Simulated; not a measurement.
# S6P2Tl2, r2SCAN: a self-consistent calculation at fixed positions

Program: an electronic-structure code (development build), plane waves with its own PAW datasets. The cell matches entry 7222697 of the Crystallography Open Database, at 1.010 times its volume per atom.

## Input

Lengths are in Å, energies in eV and positions fractional. Keys for the starting density, mixing and convergence are left out.

```yaml
crystal:
  lattice:
    - [0.0, 6.916069, 0.0]
    - [3.97985, -3.458034, 4.525249]
    - [3.97985, 3.458034, -4.525249]
  atoms:
    - { symbol: S, position: [0.5, 0.3051, 0.3051] }
    - { symbol: S, position: [0.5, 0.6949, 0.6949] }
    - { symbol: P, position: [0.3372, 0.3372, 0.6628] }
    - { symbol: P, position: [0.6628, 0.6628, 0.3372] }
    - { symbol: Tl, position: [0.0, 0.7351, 0.7351] }
    - { symbol: Tl, position: [0.0, 0.2649, 0.2649] }
    - { symbol: S, position: [0.4647, 0.222, 0.778] }
    - { symbol: S, position: [0.9793, 0.222, 0.778] }
    - { symbol: S, position: [0.5353, 0.778, 0.222] }
    - { symbol: S, position: [0.0207, 0.778, 0.222] }
kpoints:
  mp_grid: { grid: [4, 3, 3], shift: [0.0, 0.5, 0.5] }
magnetization:
  spin_polarized: false
scf:
  occupations: { method: fermi_dirac }
  lower_state_search: "off"
hamiltonian:
  pseudopotentials: { kind: paw }
  xc: r2scan
basis:
  ecutwfc: 500
```

## Result

- Free energy: -29874.5979 eV per cell, -2987.4598 eV per atom (its zero depends on the PAW datasets)
- Energy extrapolated to zero smearing: -29874.5979 eV per cell
- Valence electrons: 72
- k-points at the start of the run: 14
- Spin: not polarised

Electrons near each atom are the smooth valence density's integral over a sphere (radii in Å: S 1.32, P 1.39, Tl 1.40). The spheres may overlap, only waves up to 11 Å⁻¹ are summed, and the values aren't ionic charges.

| Atom | Electrons |
|---|---|
| S 1 | 5.49 |
| S 2 | 5.49 |
| P 3 | 5.60 |
| P 4 | 5.60 |
| Tl 5 | 11.12 |
| Tl 6 | 11.12 |
| S 7 | 5.46 |
| S 8 | 5.46 |
| S 9 | 5.46 |
| S 10 | 5.46 |

Long-wave Fourier components of the smooth valence density, as its integral over the cell times exp(-iG·r), in electrons:

| h k l | d, Å | Re | Im |
|---|---|---|---|
| 0 1 0 | 5.977 | -5.75 | 0.00 |
| 0 0 1 | 5.977 | -5.75 | 0.00 |
| 1 0 0 | 5.495 | 8.14 | 0.00 |
| 1 -1 1 | 5.495 | 8.13 | 0.00 |
| 1 0 1 | 5.221 | 8.86 | 0.00 |
| 1 -1 0 | 5.221 | 8.86 | 0.00 |
| 0 1 -1 | 4.525 | 8.68 | 0.00 |
| 0 1 1 | 3.980 | -2.66 | 0.00 |
| 2 -1 1 | 3.458 | 13.0 | 0.00 |
| 1 1 0 | 3.420 | -1.83 | 0.00 |
| 1 0 -1 | 3.420 | -1.83 | 0.00 |
| 1 -2 1 | 3.420 | -1.83 | 0.00 |
| 1 -1 2 | 3.420 | -1.83 | 0.00 |
| 1 1 1 | 3.223 | -11.9 | 0.00 |

This state isn't known to be the ground state.
